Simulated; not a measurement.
# Hg3Sr3O6, r2SCAN: a self-consistent calculation at fixed positions

Program: an electronic-structure code (development build), plane waves with its own PAW datasets. The cell is strained, with displaced atoms. It was generated, and needn't be a real material.

## Input

Lengths are in Å, energies in eV and positions fractional. Keys for the starting density, mixing and convergence are left out.

```yaml
crystal:
  lattice:
    - [3.801879, -0.000539, -0.00293]
    - [-1.901406, 3.277182, -0.007979]
    - [-0.014516, -0.054025, 18.797151]
  atoms:
    - { symbol: Hg, position: [0.374533, 0.994602, 0.66443] }
    - { symbol: Hg, position: [0.002135, 0.375279, 0.335066] }
    - { symbol: Hg, position: [0.636867, 0.639654, 0.997289] }
    - { symbol: Sr, position: [0.370942, 0.995059, 0.164853] }
    - { symbol: Sr, position: [0.986921, 0.361332, 0.835178] }
    - { symbol: Sr, position: [0.630609, 0.628645, 0.499616] }
    - { symbol: O, position: [0.629255, 0.641852, 0.10464] }
    - { symbol: O, position: [0.378333, 0.01955, 0.767804] }
    - { symbol: O, position: [0.990908, 0.374773, 0.436686] }
    - { symbol: O, position: [0.6459, 0.648349, 0.895364] }
    - { symbol: O, position: [0.008424, 0.369703, 0.230106] }
    - { symbol: O, position: [0.38111, 0.007092, 0.566084] }
kpoints:
  mp_grid: { grid: [6, 6, 1], shift: [0.0, 0.5, 0.5] }
magnetization:
  spin_polarized: false
scf:
  occupations: { method: fermi_dirac }
  lower_state_search: "off"
hamiltonian:
  pseudopotentials: { kind: paw }
  xc: r2scan
basis:
  ecutwfc: 500
```

## Result

- Free energy: -55566.1167 eV per cell, -4630.5097 eV per atom (its zero depends on the PAW datasets)
- Energy extrapolated to zero smearing: -55566.1167 eV per cell
- Valence electrons: 126
- k-points at the start of the run: 18
- Spin: not polarised

Electrons near each atom are the smooth valence density's integral over a sphere (radii in Å: Hg 1.40, Sr 1.40, O 0.95). The spheres may overlap, only waves up to 11 Å⁻¹ are summed, and the values aren't ionic charges.

| Atom | Electrons |
|---|---|
| Hg 1 | 19.07 |
| Hg 2 | 18.92 |
| Hg 3 | 18.86 |
| Sr 4 | 8.17 |
| Sr 5 | 8.15 |
| Sr 6 | 8.16 |
| O 7 | 5.67 |
| O 8 | 5.70 |
| O 9 | 5.73 |
| O 10 | 5.73 |
| O 11 | 5.68 |
| O 12 | 5.77 |

Long-wave Fourier components of the smooth valence density, as the integral over the cell of the density times exp(-iG·r), in electrons:

| h k l | d, Å | Re | Im |
|---|---|---|---|
| 0 0 1 | 18.797 | -0.34 | 0.38 |
| 0 0 2 | 9.399 | 0.73 | 0.30 |
| 0 0 3 | 6.266 | 16.2 | 1.01 |
| 0 0 4 | 4.699 | -2.32 | 1.32 |
| 0 0 5 | 3.759 | 1.08 | 1.04 |
| 1 -1 0 | 3.289 | -11.4 | 0.80 |
| 1 0 0 | 3.288 | -10.3 | 1.65 |
| 0 1 0 | 3.277 | -9.35 | 1.12 |
| 1 0 -1 | 3.241 | -20.6 | 40.8 |
| 1 -1 1 | 3.241 | 46.9 | 0.70 |
| 1 -1 -1 | 3.239 | 7.48 | 0.70 |
| 1 0 1 | 3.237 | -3.74 | -5.76 |
| 0 1 -1 | 3.231 | -2.50 | -5.45 |
| 0 1 1 | 3.225 | -20.9 | 41.0 |

This state isn't known to be the ground state.
